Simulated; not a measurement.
# Y4Au2P4O2F, r2SCAN: a self-consistent calculation at fixed positions

Program: an electronic-structure code (development build), plane waves with its own PAW datasets. The cell is a crystal's, with a point defect. It was generated, and needn't be a real material.

## Input

Lengths are in Å, energies in eV and positions fractional. Keys for the starting density, mixing and convergence are left out.

```yaml
crystal:
  lattice:
    - [0.049931, 4.269021, -0.024384]
    - [7.459684, -2.045427, -0.138219]
    - [-0.846455, 2.165724, -7.375916]
  atoms:
    - { symbol: "Y", position: [0.181953, 0.918129, 0.685268] }
    - { symbol: "Y", position: [0.889149, 0.055035, 0.322493] }
    - { symbol: "Y", position: [0.156881, 0.598559, 0.247954] }
    - { symbol: "Y", position: [0.840748, 0.380019, 0.752803] }
    - { symbol: Au, position: [0.412838, 0.677064, 0.86575] }
    - { symbol: Au, position: [0.588984, 0.313695, 0.125187] }
    - { symbol: P, position: [0.148448, 0.281986, 0.972521] }
    - { symbol: P, position: [0.840017, 0.729214, 0.019631] }
    - { symbol: P, position: [0.572052, 0.65939, 0.561799] }
    - { symbol: P, position: [0.440411, 0.36205, 0.440845] }
    - { symbol: O, position: [0.336475, 0.930381, 0.385116] }
    - { symbol: O, position: [0.718105, 0.080213, 0.639896] }
    - { symbol: F, position: [0.565168, 0.99645, 0.034425] }
kpoints:
  mp_grid: { grid: [5, 3, 3], shift: [0.0, 0.0, 0.0] }
magnetization:
  spin_polarized: false
scf:
  occupations: { method: fermi_dirac, width: 0.0129 }
  lower_state_search: "off"
hamiltonian:
  pseudopotentials: { kind: paw }
  xc: r2scan
basis:
  ecutwfc: 500
```

## Result

- Free energy: -46763.6395 eV per cell, -3597.2030 eV per atom (its zero depends on the PAW datasets)
- Energy extrapolated to zero smearing: -46763.6368 eV per cell
- Valence electrons: 121
- k-points at the start of the run: 23
- Spin: not polarised

Electrons near each atom are the smooth valence density's integral over a sphere (radii in Å: Y 1.40, Au 1.40, P 1.39, O 0.95, F 0.96). The spheres may overlap, only waves up to 11 Å⁻¹ are summed, and the values aren't ionic charges.

| Atom | Electrons |
|---|---|
| Y 1 | 8.82 |
| Y 2 | 8.70 |
| Y 3 | 8.77 |
| Y 4 | 8.85 |
| Au 5 | 18.25 |
| Au 6 | 18.19 |
| P 7 | 4.76 |
| P 8 | 4.69 |
| P 9 | 4.83 |
| P 10 | 4.69 |
| O 11 | 5.68 |
| O 12 | 5.67 |
| F 13 | 6.67 |

Long-wave Fourier components of the smooth valence density, as its integral over the cell times exp(-iG·r), in electrons:

| h k l | d, Å | Re | Im |
|---|---|---|---|
| 0 1 0 | 7.449 | -1.32 | 0.23 |
| 0 0 1 | 7.379 | 15.5 | 0.36 |
| 0 1 -1 | 5.519 | 1.09 | 0.05 |
| 0 1 1 | 5.004 | -27.2 | -2.80 |
| 1 0 0 | 3.994 | -20.2 | 1.73 |
| 1 -1 1 | 3.967 | -15.5 | 0.21 |
| 1 0 1 | 3.960 | -12.1 | 3.04 |
| 1 -1 0 | 3.892 | -18.0 | 4.05 |
| 0 2 0 | 3.724 | -1.50 | 1.24 |
| 0 0 2 | 3.690 | -8.66 | -1.94 |
| 0 2 -1 | 3.464 | -17.9 | 3.75 |
| 0 1 -2 | 3.443 | 25.4 | 2.01 |
| 1 1 0 | 3.238 | 24.4 | 1.02 |
| 0 2 1 | 3.201 | -12.8 | -4.23 |

This state isn't known to be the ground state.
